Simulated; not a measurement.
# SnAu3B, r2SCAN: a self-consistent calculation at fixed positions

Program: an electronic-structure code (development build), plane waves with its own PAW datasets. The cell is a known structure type with other elements put in, then strained and with its atoms displaced. It was generated, and needn't be a real material.

## Input

Lengths are in Å, energies in eV and positions fractional. Keys for the starting density, mixing and convergence are left out.

```yaml
crystal:
  lattice:
    - [4.278518, -0.054146, -0.00982]
    - [-0.054146, 4.331942, 0.028268]
    - [-0.00982, 0.028268, 4.351533]
  atoms:
    - { symbol: Sn, position: [0.986826, 0.995922, 0.98944] }
    - { symbol: Au, position: [0.006361, 0.528808, 0.515074] }
    - { symbol: Au, position: [0.506488, 0.984498, 0.481434] }
    - { symbol: Au, position: [0.501913, 0.488102, 0.021091] }
    - { symbol: B, position: [0.495868, 0.502655, 0.484195] }
kpoints:
  mp_grid: { grid: [4, 4, 4], shift: [0.0, 0.0, 0.5] }
magnetization:
  spin_polarized: false
scf:
  occupations: { method: gaussian, width: 0.1034 }
  lower_state_search: "off"
hamiltonian:
  pseudopotentials: { kind: paw }
  xc: r2scan
basis:
  ecutwfc: 500
```

## Result

- Free energy: -45683.7069 eV per cell, -9136.7414 eV per atom (its zero depends on the PAW datasets)
- Energy extrapolated to zero smearing: -45683.7022 eV per cell
- Valence electrons: 74
- k-points at the start of the run: 32
- Spin: not polarised

Electrons near each atom are the smooth valence density's integral over a sphere (radii in Å: Sn 1.40, Au 1.40, B 1.15). The spheres may overlap, only waves up to 11 Å⁻¹ are summed, and the values aren't ionic charges.

| Atom | Electrons |
|---|---|
| Sn 1 | 12.18 |
| Au 2 | 18.13 |
| Au 3 | 18.11 |
| Au 4 | 18.13 |
| B 5 | 3.36 |

Long-wave Fourier components of the smooth valence density, as its integral over the cell times exp(-iG·r), in electrons:

| h k l | d, Å | Re | Im |
|---|---|---|---|
| 0 0 1 | 4.351 | -6.49 | -1.81 |
| 0 1 0 | 4.331 | -6.31 | 3.30 |
| 1 0 0 | 4.277 | -6.52 | 0.98 |
| 0 1 1 | 3.090 | -2.49 | -4.26 |
| 1 -1 0 | 3.082 | -2.12 | -0.54 |
| 1 0 -1 | 3.057 | -2.33 | -3.95 |
| 0 1 -1 | 3.050 | -2.09 | -3.78 |
| 1 0 1 | 3.044 | -2.18 | 5.64 |
| 1 1 0 | 3.006 | -2.04 | 3.54 |
| 1 -1 -1 | 2.530 | 34.9 | 0.27 |
| 1 -1 1 | 2.501 | 34.7 | -1.23 |
| 1 1 1 | 2.480 | 33.9 | -0.99 |
| 1 1 -1 | 2.466 | 34.2 | 0.46 |
| 0 0 2 | 2.176 | 29.9 | -0.90 |

This state isn't known to be the ground state.
